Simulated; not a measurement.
# I3EuGe, a composed functional: a self-consistent calculation at fixed positions

Program: an electronic-structure code (development build), plane waves with its own PAW datasets. The cell is a known structure type with other elements put in, then strained and with its atoms displaced. It was generated, and needn't be a real material.

## Input

Lengths are in Å, energies in eV and positions fractional. Keys for the starting density, mixing and convergence are left out.

```yaml
crystal:
  lattice:
    - [4.176342, 2.403101, 3.436512]
    - [-4.081106, 2.319079, 3.381297]
    - [-0.025147, -4.744447, 3.424089]
  atoms:
    - { symbol: I, position: [0.549853, 0.087868, 0.485485] }
    - { symbol: I, position: [0.501725, 0.486894, 0.959071] }
    - { symbol: I, position: [0.003718, 0.543579, 0.487174] }
    - { symbol: Eu, position: [0.009449, 0.002652, 0.025864] }
    - { symbol: Ge, position: [0.486677, 0.576452, 0.517472] }
kpoints:
  mp_grid: { grid: [3, 3, 3], shift: [0.0, 0.0, 0.0] }
magnetization:
  spin_polarized: false
scf:
  occupations: { method: fermi_dirac }
  lower_state_search: "off"
hamiltonian:
  pseudopotentials: { kind: paw }
  xc:
    exchange: { pbe: { weight: 1.0, kappa: 0.71, mu: 0.2291 } }
    correlation: lyp
basis:
  ecutwfc: 420
```

## Result

- Free energy: -35604.9978 eV per cell, -7120.9996 eV per atom (its zero depends on the PAW datasets)
- Energy extrapolated to zero smearing: -35604.7596 eV per cell
- Valence electrons: 82
- k-points at the start of the run: 14
- Spin: not polarised

Electrons near each atom are the smooth valence density's integral over a sphere (radii in Å: I 1.40, Eu 1.40, Ge 1.40). The spheres may overlap, only waves up to 11 Å⁻¹ are summed, and the values aren't ionic charges.

| Atom | Electrons |
|---|---|
| I 1 | 15.09 |
| I 2 | 15.13 |
| I 3 | 15.09 |
| Eu 4 | 14.68 |
| Ge 5 | 12.69 |

Long-wave Fourier components of the smooth valence density, as its integral over the cell times exp(-iG·r), in electrons:

| h k l | d, Å | Re | Im |
|---|---|---|---|
| 1 0 0 | 5.918 | -12.2 | 2.47 |
| 0 0 1 | 5.850 | -13.5 | 0.26 |
| 0 1 0 | 5.784 | -13.1 | 0.59 |
| 1 0 1 | 4.176 | 10.4 | -9.59 |
| 0 1 1 | 4.155 | 10.3 | -9.40 |
| 1 1 0 | 4.145 | 14.6 | 9.07 |
| 1 0 -1 | 4.145 | 9.76 | 3.08 |
| 1 -1 0 | 4.128 | 9.44 | -1.84 |
| 0 1 -1 | 4.072 | 11.5 | 3.07 |
| 1 1 1 | 3.414 | 31.1 | -4.19 |
| 1 -1 -1 | 3.387 | 35.1 | -5.41 |
| 1 -1 1 | 3.358 | 33.2 | 2.35 |
| 1 1 -1 | 3.351 | 28.4 | -11.4 |
| 2 0 0 | 2.959 | 47.1 | -6.09 |

This state isn't known to be the ground state.
